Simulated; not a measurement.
# Bi4Pb2CdS9, r2SCAN: a self-consistent calculation at fixed positions

Program: an electronic-structure code (development build), plane waves with its own PAW datasets. The cell is strained, with displaced atoms. It was generated, and needn't be a real material.

## Input

Lengths are in Å, energies in eV and positions fractional. Keys for the starting density, mixing and convergence are left out.

```yaml
crystal:
  lattice:
    - [0.012207, 4.103904, -0.01884]
    - [6.634325, -2.031933, -0.001939]
    - [2.647503, 0.078015, -15.103013]
  atoms:
    - { symbol: Bi, position: [0.793533, 0.523768, 0.878827] }
    - { symbol: Bi, position: [0.285361, 0.51517, 0.121997] }
    - { symbol: Bi, position: [0.423284, 0.689165, 0.547244] }
    - { symbol: Bi, position: [0.609975, 0.313457, 0.446115] }
    - { symbol: Pb, position: [0.008556, 0.091538, 0.681076] }
    - { symbol: Pb, position: [0.960054, 0.912136, 0.29685] }
    - { symbol: Cd, position: [0.983263, 0.987075, 0.996952] }
    - { symbol: S, position: [0.574346, 0.338156, 0.028952] }
    - { symbol: S, position: [0.342259, 0.712054, 0.965701] }
    - { symbol: S, position: [0.050608, 0.236005, 0.846204] }
    - { symbol: S, position: [0.903276, 0.71786, 0.168772] }
    - { symbol: S, position: [0.997141, 0.005937, 0.477395] }
    - { symbol: S, position: [0.68851, 0.407745, 0.609298] }
    - { symbol: S, position: [0.318347, 0.585807, 0.390282] }
    - { symbol: S, position: [0.420462, 0.859717, 0.724916] }
    - { symbol: S, position: [0.556648, 0.168323, 0.269852] }
kpoints:
  mp_grid: { grid: [5, 3, 2], shift: [0.0, 0.0, 0.0] }
magnetization:
  spin_polarized: false
scf:
  occupations: { method: fermi_dirac }
  lower_state_search: "off"
hamiltonian:
  pseudopotentials: { kind: paw }
  xc: r2scan
basis:
  ecutwfc: 500
```

## Result

- Free energy: -89911.2842 eV per cell, -5619.4553 eV per atom (its zero depends on the PAW datasets)
- Energy extrapolated to zero smearing: -89911.2766 eV per cell
- Valence electrons: 162
- k-points at the start of the run: 16
- Spin: not polarised

Electrons near each atom are the smooth valence density's integral over a sphere (radii in Å: Bi 1.40, Pb 1.40, Cd 1.40, S 1.32). The spheres may overlap, only waves up to 11 Å⁻¹ are summed, and the values aren't ionic charges.

| Atom | Electrons |
|---|---|
| Bi 1 | 12.69 |
| Bi 2 | 12.78 |
| Bi 3 | 12.68 |
| Bi 4 | 12.67 |
| Pb 5 | 12.00 |
| Pb 6 | 12.04 |
| Cd 7 | 18.48 |
| S 8 | 5.43 |
| S 9 | 5.37 |
| S 10 | 5.26 |
| S 11 | 5.42 |
| S 12 | 5.29 |
| S 13 | 5.33 |
| S 14 | 5.35 |
| S 15 | 5.32 |
| S 16 | 5.28 |

Long-wave Fourier components of the smooth valence density, as its integral over the cell times exp(-iG·r), in electrons:

| h k l | d, Å | Re | Im |
|---|---|---|---|
| 0 0 1 | 15.098 | 4.52 | -1.88 |
| 0 0 2 | 7.549 | 24.4 | 0.99 |
| 0 1 0 | 6.539 | 1.22 | 3.95 |
| 0 1 1 | 6.422 | 4.34 | 6.31 |
| 0 1 -1 | 5.652 | -6.49 | 2.92 |
| 0 1 2 | 5.433 | -3.34 | 2.19 |
| 0 0 3 | 5.033 | 9.87 | 4.18 |
| 0 1 -2 | 4.564 | -14.8 | 0.17 |
| 0 1 3 | 4.374 | 27.5 | 0.77 |
| 1 0 0 | 3.920 | 13.0 | 4.19 |
| 1 -1 0 | 3.911 | 25.6 | 0.79 |
| 1 0 1 | 3.852 | 17.9 | 2.10 |
| 1 -1 -1 | 3.826 | 16.0 | 1.71 |
| 0 0 4 | 3.775 | 6.89 | 5.85 |

This state isn't known to be the ground state.
